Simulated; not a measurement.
# AsNiLi3O6, r2SCAN: a self-consistent calculation at fixed positions

Program: an electronic-structure code (development build), plane waves with its own PAW datasets. The cell is a crystal's, with a point defect. It was generated, and needn't be a real material.

## Input

Lengths are in Å, energies in eV and positions fractional. Keys for the starting density, mixing and convergence are left out.

```yaml
crystal:
  lattice:
    - [2.439316, 4.632456, 0.11573]
    - [2.647221, -4.752611, -0.139525]
    - [1.72826, -0.17852, -4.779923]
  atoms:
    - { symbol: As, position: [0.00954, 0.014203, 0.994721] }
    - { symbol: Ni, position: [0.668683, 0.337075, 0.999113] }
    - { symbol: Li, position: [0.172285, 0.833225, 0.492666] }
    - { symbol: Li, position: [0.837111, 0.167447, 0.496115] }
    - { symbol: Li, position: [0.497373, 0.495497, 0.497266] }
    - { symbol: O, position: [0.771066, 0.770824, 0.776355] }
    - { symbol: O, position: [0.233179, 0.223769, 0.237313] }
    - { symbol: O, position: [0.410895, 0.081374, 0.768291] }
    - { symbol: O, position: [0.904693, 0.59102, 0.232002] }
    - { symbol: O, position: [0.576581, 0.898945, 0.236185] }
    - { symbol: O, position: [0.104889, 0.415707, 0.775345] }
kpoints:
  mp_grid: { grid: [4, 4, 4], shift: [0.0, 0.0, 0.5] }
magnetization:
  spin_polarized: false
scf:
  occupations: { method: gaussian, width: 0.0401 }
  lower_state_search: "off"
hamiltonian:
  pseudopotentials: { kind: paw }
  xc: r2scan
total_charge: 1
basis:
  ecutwfc: 500
```

## Result

- Free energy: -14739.6152 eV per cell, -1339.9650 eV per atom (its zero depends on the PAW datasets)
- Energy extrapolated to zero smearing: -14739.6092 eV per cell
- Valence electrons: 77
- k-points at the start of the run: 32
- Spin: not polarised

Electrons near each atom are the smooth valence density's integral over a sphere (radii in Å: As 1.40, Ni 1.38, Li 1.40, O 0.95). The spheres may overlap, only waves up to 11 Å⁻¹ are summed, and the values aren't ionic charges.

| Atom | Electrons |
|---|---|
| As 1 | 14.51 |
| Ni 2 | 17.38 |
| Li 3 | 3.04 |
| Li 4 | 2.93 |
| Li 5 | 3.06 |
| O 6 | 5.53 |
| O 7 | 5.54 |
| O 8 | 5.48 |
| O 9 | 5.50 |
| O 10 | 5.44 |
| O 11 | 5.49 |

Long-wave Fourier components of the smooth valence density, as its integral over the cell times exp(-iG·r), in electrons:

| h k l | d, Å | Re | Im |
|---|---|---|---|
| 0 0 1 | 4.766 | 24.8 | 0.17 |
| 1 -1 0 | 4.683 | 6.06 | -13.2 |
| 0 1 0 | 4.295 | 5.08 | -13.2 |
| 1 0 0 | 4.213 | 4.74 | 11.7 |
| 0 1 1 | 3.905 | 4.20 | -12.8 |
| 1 0 1 | 3.708 | 4.98 | 12.6 |
| 1 -1 -1 | 3.438 | 4.40 | -12.1 |
| 1 -1 1 | 3.251 | 3.09 | -11.4 |
| 1 0 -1 | 2.795 | 2.61 | 10.5 |
| 0 1 -1 | 2.764 | 1.63 | -11.7 |
| 1 -2 0 | 2.642 | 17.3 | 1.47 |
| 1 -2 -1 | 2.585 | 3.20 | 1.10 |
| 2 -1 0 | 2.585 | 18.4 | -0.21 |
| 1 1 1 | 2.506 | 10.0 | -1.35 |

This state isn't known to be the ground state.
